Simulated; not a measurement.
# Ca4N2, r2SCAN: a self-consistent calculation at fixed positions

Program: an electronic-structure code (development build), plane waves with its own PAW datasets. The cell is strained, with displaced atoms. It was generated, and needn't be a real material.

## Input

Lengths are in Å, energies in eV and positions fractional. Keys for the starting density, mixing and convergence are left out.

```yaml
crystal:
  lattice:
    - [5.520884, 3.198373, -0.032623]
    - [-1.839194, 3.196467, -0.01418]
    - [1.824217, 1.02829, 6.395266]
  atoms:
    - { symbol: Ca, position: [0.200462, 0.49005, 0.805476] }
    - { symbol: Ca, position: [0.743915, 0.020372, 0.809981] }
    - { symbol: Ca, position: [0.258865, 0.99292, 0.193765] }
    - { symbol: Ca, position: [0.759644, 0.524531, 0.213071] }
    - { symbol: "N", position: [0.998634, 0.028265, 0.006409] }
    - { symbol: "N", position: [0.495021, 0.546489, 0.995004] }
kpoints:
  mp_grid: { grid: [3, 5, 3], shift: [0.5, 0.5, 0.5] }
magnetization:
  spin_polarized: false
scf:
  occupations: { method: fermi_dirac }
  lower_state_search: "off"
hamiltonian:
  pseudopotentials: { kind: paw }
  xc: r2scan
basis:
  ecutwfc: 500
```

## Result

- Free energy: -8061.3625 eV per cell, -1343.5604 eV per atom (its zero depends on the PAW datasets)
- Energy extrapolated to zero smearing: -8061.3403 eV per cell
- Valence electrons: 50
- k-points at the start of the run: 23
- Spin: not polarised

Electrons near each atom are the smooth valence density's integral over a sphere (radii in Å: Ca 1.40, N 1.02). The spheres may overlap, only waves up to 11 Å⁻¹ are summed, and the values aren't ionic charges.

| Atom | Electrons |
|---|---|
| Ca 1 | 8.53 |
| Ca 2 | 8.54 |
| Ca 3 | 8.55 |
| Ca 4 | 8.47 |
| N 5 | 4.79 |
| N 6 | 4.70 |

Long-wave Fourier components of the smooth valence density, as the integral over the cell of the density times exp(-iG·r), in electrons:

| h k l | d, Å | Re | Im |
|---|---|---|---|
| 0 0 1 | 6.406 | 20.6 | -0.38 |
| 1 0 0 | 6.074 | 2.26 | 0.25 |
| 1 0 1 | 5.290 | 0.60 | 0.91 |
| 1 0 -1 | 3.857 | 0.57 | -1.90 |
| 0 1 0 | 3.688 | 0.19 | 0.52 |
| 1 0 2 | 3.277 | -2.88 | -0.33 |
| 0 1 -1 | 3.207 | -1.12 | 0.53 |
| 0 0 2 | 3.203 | -10.8 | 1.27 |
| 0 1 1 | 3.185 | 3.09 | 0.09 |
| 1 1 0 | 3.159 | 4.49 | -1.93 |
| 1 -1 0 | 3.145 | 4.86 | 1.72 |
| 2 0 1 | 3.142 | 5.35 | 0.53 |
| 2 0 0 | 3.037 | -14.4 | -2.14 |
| 1 -1 1 | 3.028 | -15.1 | 0.28 |

This state isn't known to be the ground state.
